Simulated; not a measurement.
# Pt3S4Ge2, PBE: a self-consistent calculation at fixed positions

Program: an electronic-structure code (development build), plane waves with its own PAW datasets. The cell is a known structure type with other elements put in, at an estimated volume. It was generated, and needn't be a real material.

## Input

Lengths are in Å, energies in eV and positions fractional. Keys for the starting density, mixing and convergence are left out.

```yaml
crystal:
  lattice:
    - [-4.965819, 0.0, 2.921877]
    - [4.965819, 0.0, 2.921877]
    - [0.0, 6.218705, 2.921877]
  atoms:
    - { symbol: Pt, position: [0.0, 0.0, 0.0] }
    - { symbol: S, position: [0.719, 0.049, 0.232] }
    - { symbol: S, position: [0.281, 0.951, 0.768] }
    - { symbol: S, position: [0.951, 0.281, 0.768] }
    - { symbol: S, position: [0.049, 0.719, 0.232] }
    - { symbol: Pt, position: [0.0, 0.5, 0.0] }
    - { symbol: Pt, position: [0.5, 0.0, 0.0] }
    - { symbol: Ge, position: [0.658, 0.658, 0.684] }
    - { symbol: Ge, position: [0.342, 0.342, 0.316] }
kpoints:
  mp_grid: { grid: [4, 4, 3], shift: [0.0, 0.0, 0.0] }
magnetization:
  spin_polarized: false
scf:
  occupations: { method: fermi_dirac }
  lower_state_search: "off"
hamiltonian:
  pseudopotentials: { kind: paw }
  xc: pbe
basis:
  ecutwfc: 420
```

## Result

- Free energy: -49763.5024 eV per cell, -5529.2780 eV per atom (its zero depends on the PAW datasets)
- Energy extrapolated to zero smearing: -49763.4448 eV per cell
- Valence electrons: 106
- k-points at the start of the run: 17
- Spin: not polarised

Electrons near each atom are the smooth valence density's integral over a sphere (radii in Å: Pt 1.40, S 1.32, Ge 1.40). The spheres may overlap, only waves up to 11 Å⁻¹ are summed, and the values aren't ionic charges.

| Atom | Electrons |
|---|---|
| Pt 1 | 17.84 |
| S 2 | 5.92 |
| S 3 | 5.92 |
| S 4 | 5.92 |
| S 5 | 5.92 |
| Pt 6 | 17.67 |
| Pt 7 | 17.67 |
| Ge 8 | 12.23 |
| Ge 9 | 12.23 |

Long-wave Fourier components of the smooth valence density, as its integral over the cell times exp(-iG·r), in electrons:

| h k l | d, Å | Re | Im |
|---|---|---|---|
| 0 0 1 | 6.219 | 39.5 | 0.00 |
| 1 -1 0 | 4.966 | 0.36 | 0.00 |
| 0 1 0 | 4.668 | 8.18 | 0.00 |
| 0 1 1 | 4.668 | 8.18 | 0.00 |
| 1 0 0 | 4.668 | 8.18 | 0.00 |
| 1 0 1 | 4.668 | 8.18 | 0.00 |
| 1 -1 1 | 3.880 | -22.5 | 0.00 |
| 1 -1 -1 | 3.880 | -22.5 | 0.00 |
| 0 1 2 | 3.201 | 27.4 | 0.00 |
| 0 1 -1 | 3.201 | 27.4 | 0.00 |
| 1 0 2 | 3.201 | 27.4 | 0.00 |
| 1 0 -1 | 3.201 | 27.4 | 0.00 |
| 0 0 2 | 3.109 | 9.92 | 0.00 |
| 1 1 1 | 2.922 | 17.9 | 0.00 |

This state isn't known to be the ground state.
